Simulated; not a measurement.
# Re2O5, PBE: a self-consistent calculation at fixed positions

Program: an electronic-structure code (development build), plane waves with its own PAW datasets. The system is an isolated atom, molecule or cluster in a periodic box.

## Input

Lengths are in Å, energies in eV and positions fractional. Keys for the starting density, mixing and convergence are left out.

```yaml
crystal:
  lattice:
    - [10.000874, 0.0, 0.0]
    - [0.0, 10.284238, 0.0]
    - [0.0, 0.0, 10.041702]
  atoms:
    - { symbol: Re, position: [0.509248446, 0.517714347, 0.495934143] }
    - { symbol: O, position: [0.356872581, 0.432447455, 0.506751396] }
    - { symbol: Re, position: [0.643127419, 0.347039603, 0.497700716] }
    - { symbol: O, position: [0.626542913, 0.63498422, 0.441061168] }
    - { symbol: O, position: [0.422376847, 0.652960397, 0.602012629] }
    - { symbol: O, position: [0.558921411, 0.395365767, 0.355421621] }
    - { symbol: O, position: [0.590507831, 0.459565556, 0.644578379] }
kpoints:
  mp_grid: { grid: [1, 1, 1], shift: [0.0, 0.0, 0.0] }
magnetization:
  spin_polarized: false
scf:
  occupations: { method: fermi_dirac, width: 0.0464 }
  lower_state_search: "off"
hamiltonian:
  pseudopotentials: { kind: paw }
  xc: pbe
basis:
  ecutwfc: 420
```

## Result

- Free energy: -24559.7982 eV per cell, -3508.5426 eV per atom (its zero depends on the PAW datasets)
- Energy extrapolated to zero smearing: -24559.7309 eV per cell
- Valence electrons: 60
- k-points at the start of the run: 1
- Spin: not polarised

Electrons near each atom are the smooth valence density's integral over a sphere (radii in Å: Re 1.40, O 0.95). The spheres may overlap, only waves up to 11 Å⁻¹ are summed, and the values aren't ionic charges.

| Atom | Electrons |
|---|---|
| Re 1 | 15.63 |
| O 2 | 5.63 |
| Re 3 | 14.41 |
| O 4 | 5.62 |
| O 5 | 5.41 |
| O 6 | 5.82 |
| O 7 | 5.75 |

Long-wave Fourier components of the smooth valence density, as its integral over the cell times exp(-iG·r), in electrons:

| h k l | d, Å | Re | Im |
|---|---|---|---|
| 0 1 0 | 10.284 | -44.9 | -7.78 |
| 0 0 1 | 10.042 | -51.1 | 1.16 |
| 1 0 0 | 10.001 | -46.0 | 13.5 |
| 0 1 1 | 7.185 | 35.1 | 5.45 |
| 0 1 -1 | 7.185 | 41.1 | 7.92 |
| 1 1 0 | 7.170 | 42.6 | -4.38 |
| 1 -1 0 | 7.170 | 28.0 | -12.3 |
| 1 0 1 | 7.086 | 41.5 | -12.1 |
| 1 0 -1 | 7.086 | 35.9 | -10.1 |
| 1 1 1 | 5.835 | -33.8 | 6.01 |
| 1 1 -1 | 5.835 | -37.4 | 0.45 |
| 1 -1 1 | 5.835 | -27.9 | 8.44 |
| 1 -1 -1 | 5.835 | -19.6 | 10.3 |
| 0 2 0 | 5.142 | 14.6 | 10.1 |

This state isn't known to be the ground state.
